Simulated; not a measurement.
# Nb2Ru2, HSE06: a self-consistent calculation at fixed positions

Program: an electronic-structure code (development build), plane waves with its own PAW datasets. The cell is a known structure type with other elements put in, at an estimated volume. It was generated, and needn't be a real material.

## Input

Lengths are in Å, energies in eV and positions fractional. Keys for the starting density, mixing and convergence are left out.

```yaml
crystal:
  lattice:
    - [4.072758, 0.0, 0.0]
    - [0.0, 4.072758, 0.0]
    - [0.0, 0.0, 3.902849]
  atoms:
    - { symbol: Nb, position: [0.0, 0.5, 0.5] }
    - { symbol: Nb, position: [0.5, 0.0, 0.5] }
    - { symbol: Ru, position: [0.5, 0.5, 0.0] }
    - { symbol: Ru, position: [0.0, 0.0, 0.0] }
kpoints:
  mp_grid: { grid: [3, 3, 3], shift: [0, 0, 0] }
magnetization:
  spin_polarized: false
scf:
  occupations: { method: cold, width: 0.0351 }
hamiltonian:
  pseudopotentials: { kind: paw }
  xc: hse06
basis:
  ecutwfc: 420
```

## Result

The hybrid ran on the mesh above. Its free energy and density were then corrected to a 5×5×5 mesh, by adding the change that a PBE run showed between the two meshes.

- Free energy: -20869.5726 eV per cell, -5217.3931 eV per atom (its zero depends on the PAW datasets)
- Valence electrons: 58
- k-points at the start of the run: 6
- Spin: not polarised

Electrons near each atom are the smooth valence density's integral over a sphere (radii in Å: Nb 1.40, Ru 1.40). The spheres may overlap, only waves up to 11 Å⁻¹ are summed, and the values aren't ionic charges.

| Atom | Electrons |
|---|---|
| Nb 1 | 11.39 |
| Nb 2 | 11.39 |
| Ru 3 | 15.28 |
| Ru 4 | 15.28 |

Long-wave Fourier components of the smooth valence density, as its integral over the cell times exp(-iG·r), in electrons:

| h k l | d, Å | Re | Im |
|---|---|---|---|
| 0 0 1 | 3.903 | 6.32 | 0.00 |
| 1 1 0 | 2.880 | 5.77 | 0.00 |
| 1 -1 0 | 2.880 | 5.77 | 0.00 |
| 1 1 1 | 2.317 | 23.8 | 0.00 |
| 1 1 -1 | 2.317 | 23.8 | 0.00 |
| 1 -1 1 | 2.317 | 23.8 | 0.00 |
| 1 -1 -1 | 2.317 | 23.8 | 0.00 |
| 0 2 0 | 2.036 | 19.3 | 0.00 |
| 2 0 0 | 2.036 | 19.3 | 0.00 |
| 0 0 2 | 1.951 | 17.8 | 0.00 |
| 0 2 1 | 1.805 | 3.53 | 0.00 |
| 0 2 -1 | 1.805 | 3.53 | 0.00 |
| 2 0 1 | 1.805 | 3.53 | 0.00 |
| 2 0 -1 | 1.805 | 3.53 | 0.00 |

This state isn't known to be the ground state.
